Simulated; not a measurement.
# C5SiH10, PBE: a self-consistent calculation at fixed positions

Program: an electronic-structure code (development build), plane waves with its own PAW datasets. The system is an isolated atom, molecule or cluster in a periodic box.

## Input

Lengths are in Å, energies in eV and positions fractional. Keys for the starting density, mixing and convergence are left out.

```yaml
crystal:
  lattice:
    - [15.025127, 0.0, 0.0]
    - [0.0, 18.633008, 0.0]
    - [0.0, 0.0, 14.631541]
  atoms:
    - { symbol: C, position: [0.485584351, 0.631067288, 0.463884037] }
    - { symbol: C, position: [0.574490257, 0.607748667, 0.499526901] }
    - { symbol: C, position: [0.566272689, 0.520480757, 0.508364417] }
    - { symbol: C, position: [0.566783293, 0.462932582, 0.53096254] }
    - { symbol: Si, position: [0.538470773, 0.360059633, 0.535936672] }
    - { symbol: C, position: [0.415883302, 0.351661713, 0.56214906] }
    - { symbol: H, position: [0.432608522, 0.613494752, 0.486835258] }
    - { symbol: H, position: [0.484770358, 0.698879123, 0.469280681] }
    - { symbol: H, position: [0.503687064, 0.625568196, 0.383472109] }
    - { symbol: H, position: [0.626573028, 0.619745983, 0.46620196] }
    - { symbol: H, position: [0.578361715, 0.63412913, 0.57246863] }
    - { symbol: H, position: [0.596655536, 0.341665888, 0.616527891] }
    - { symbol: H, position: [0.568110103, 0.332511027, 0.455475521] }
    - { symbol: H, position: [0.373426972, 0.353167816, 0.507613775] }
    - { symbol: H, position: [0.413896627, 0.301120877, 0.598642763] }
    - { symbol: H, position: [0.392579401, 0.389964528, 0.609468791] }
kpoints:
  mp_grid: { grid: [1, 1, 1], shift: [0.0, 0.0, 0.0] }
magnetization:
  spin_polarized: false
scf:
  occupations: { method: fixed }
  lower_state_search: "off"
hamiltonian:
  pseudopotentials: { kind: paw }
  xc: pbe
basis:
  ecutwfc: 420
```

## Result

- Free energy: -2045.6351 eV per cell, -127.8522 eV per atom (its zero depends on the PAW datasets)
- Valence electrons: 34
- k-points at the start of the run: 1
- Spin: not polarised

Electrons near each atom are the smooth valence density's integral over a sphere (radii in Å: C 1.06, Si 1.40, H 0.66). The spheres may overlap, only waves up to 11 Å⁻¹ are summed, and the values aren't ionic charges.

| Atom | Electrons |
|---|---|
| C 1 | 4.57 |
| C 2 | 4.60 |
| C 3 | 4.64 |
| C 4 | 4.62 |
| Si 5 | 4.18 |
| C 6 | 4.63 |
| H 7 | 1.11 |
| H 8 | 0.71 |
| H 9 | 0.75 |
| H 10 | 1.08 |
| H 11 | 0.78 |
| H 12 | 0.71 |
| H 13 | 0.80 |
| H 14 | 0.95 |
| H 15 | 0.88 |
| H 16 | 0.91 |

Long-wave Fourier components of the smooth valence density, as its integral over the cell times exp(-iG·r), in electrons:

| h k l | d, Å | Re | Im |
|---|---|---|---|
| 0 1 0 | 18.633 | -24.2 | -1.54 |
| 1 0 0 | 15.025 | -30.0 | 3.44 |
| 0 0 1 | 14.632 | -31.5 | 3.35 |
| 1 1 0 | 11.696 | 18.9 | -2.87 |
| 1 -1 0 | 11.696 | 24.0 | -4.40 |
| 0 1 1 | 11.508 | 27.0 | -1.31 |
| 0 1 -1 | 11.508 | 18.2 | 3.12 |
| 1 0 1 | 10.482 | 28.2 | -6.07 |
| 1 0 -1 | 10.482 | 27.4 | -0.79 |
| 0 2 0 | 9.316 | 3.62 | 0.17 |
| 1 1 1 | 9.136 | -21.5 | 4.22 |
| 1 1 -1 | 9.136 | -13.7 | 2.37 |
| 1 -1 1 | 9.136 | -18.6 | 6.47 |
| 1 -1 -1 | 9.136 | -26.1 | 1.25 |

This state isn't known to be the ground state.
